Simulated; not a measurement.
# B2N3Ce3Ni2, PBE: a self-consistent calculation at fixed positions

Program: an electronic-structure code (development build), plane waves with its own PAW datasets. The cell is strained, with displaced atoms. It was generated, and needn't be a real material.

## Input

Lengths are in Å, energies in eV and positions fractional. Keys for the starting density, mixing and convergence are left out.

```yaml
crystal:
  lattice:
    - [-0.033479, 3.546075, -0.063108]
    - [3.442698, -0.033479, 0.068019]
    - [1.512016, 1.934988, -10.326858]
  atoms:
    - { symbol: B, position: [0.224558, 0.229819, 0.599217] }
    - { symbol: B, position: [0.783143, 0.797749, 0.41251] }
    - { symbol: "N", position: [0.126673, 0.124084, 0.766597] }
    - { symbol: "N", position: [0.904824, 0.949277, 0.224603] }
    - { symbol: Ce, position: [0.368287, 0.38999, 0.259994] }
    - { symbol: Ce, position: [0.625825, 0.678668, 0.744324] }
    - { symbol: "N", position: [0.492383, 0.506095, 0.995707] }
    - { symbol: Ce, position: [0.007426, 0.998952, 0.997613] }
    - { symbol: Ni, position: [0.264726, 0.75135, 0.49308] }
    - { symbol: Ni, position: [0.733224, 0.236528, 0.511446] }
kpoints:
  mp_grid: { grid: [5, 5, 2], shift: [0.0, 0.5, 0.5] }
magnetization:
  spin_polarized: false
scf:
  occupations: { method: fermi_dirac }
  lower_state_search: "off"
hamiltonian:
  pseudopotentials: { kind: paw }
  xc: pbe
basis:
  ecutwfc: 420
```

## Result

- Free energy: -32879.1497 eV per cell, -3287.9150 eV per atom (its zero depends on the PAW datasets)
- Energy extrapolated to zero smearing: -32878.9721 eV per cell
- Valence electrons: 93
- k-points at the start of the run: 25
- Spin: not polarised

Electrons near each atom are the smooth valence density's integral over a sphere (radii in Å: B 1.15, N 1.02, Ce 1.40, Ni 1.38). The spheres may overlap, only waves up to 11 Å⁻¹ are summed, and the values aren't ionic charges.

| Atom | Electrons |
|---|---|
| B 1 | 3.27 |
| B 2 | 3.18 |
| N 3 | 4.94 |
| N 4 | 4.86 |
| Ce 5 | 9.48 |
| Ce 6 | 9.51 |
| N 7 | 4.80 |
| Ce 8 | 9.55 |
| Ni 9 | 18.60 |
| Ni 10 | 18.62 |

Long-wave Fourier components of the smooth valence density, as its integral over the cell times exp(-iG·r), in electrons:

| h k l | d, Å | Re | Im |
|---|---|---|---|
| 0 0 1 | 10.319 | -23.6 | 1.02 |
| 0 0 2 | 5.159 | 21.6 | -0.56 |
| 1 0 1 | 3.513 | 2.11 | -1.04 |
| 1 0 0 | 3.473 | -2.51 | -1.22 |
| 0 0 3 | 3.440 | -19.6 | 1.41 |
| 0 1 0 | 3.415 | 3.35 | 0.19 |
| 0 1 1 | 3.373 | -0.29 | 0.94 |
| 1 0 2 | 3.196 | 3.02 | -0.11 |
| 0 1 -1 | 3.125 | 1.49 | -0.75 |
| 1 0 -1 | 3.107 | 7.32 | 0.40 |
| 0 1 2 | 3.031 | -1.38 | -0.28 |
| 1 0 3 | 2.736 | 0.05 | -0.68 |
| 0 1 -2 | 2.693 | 5.06 | 1.43 |
| 1 0 -2 | 2.644 | -4.05 | 0.72 |

This state isn't known to be the ground state.
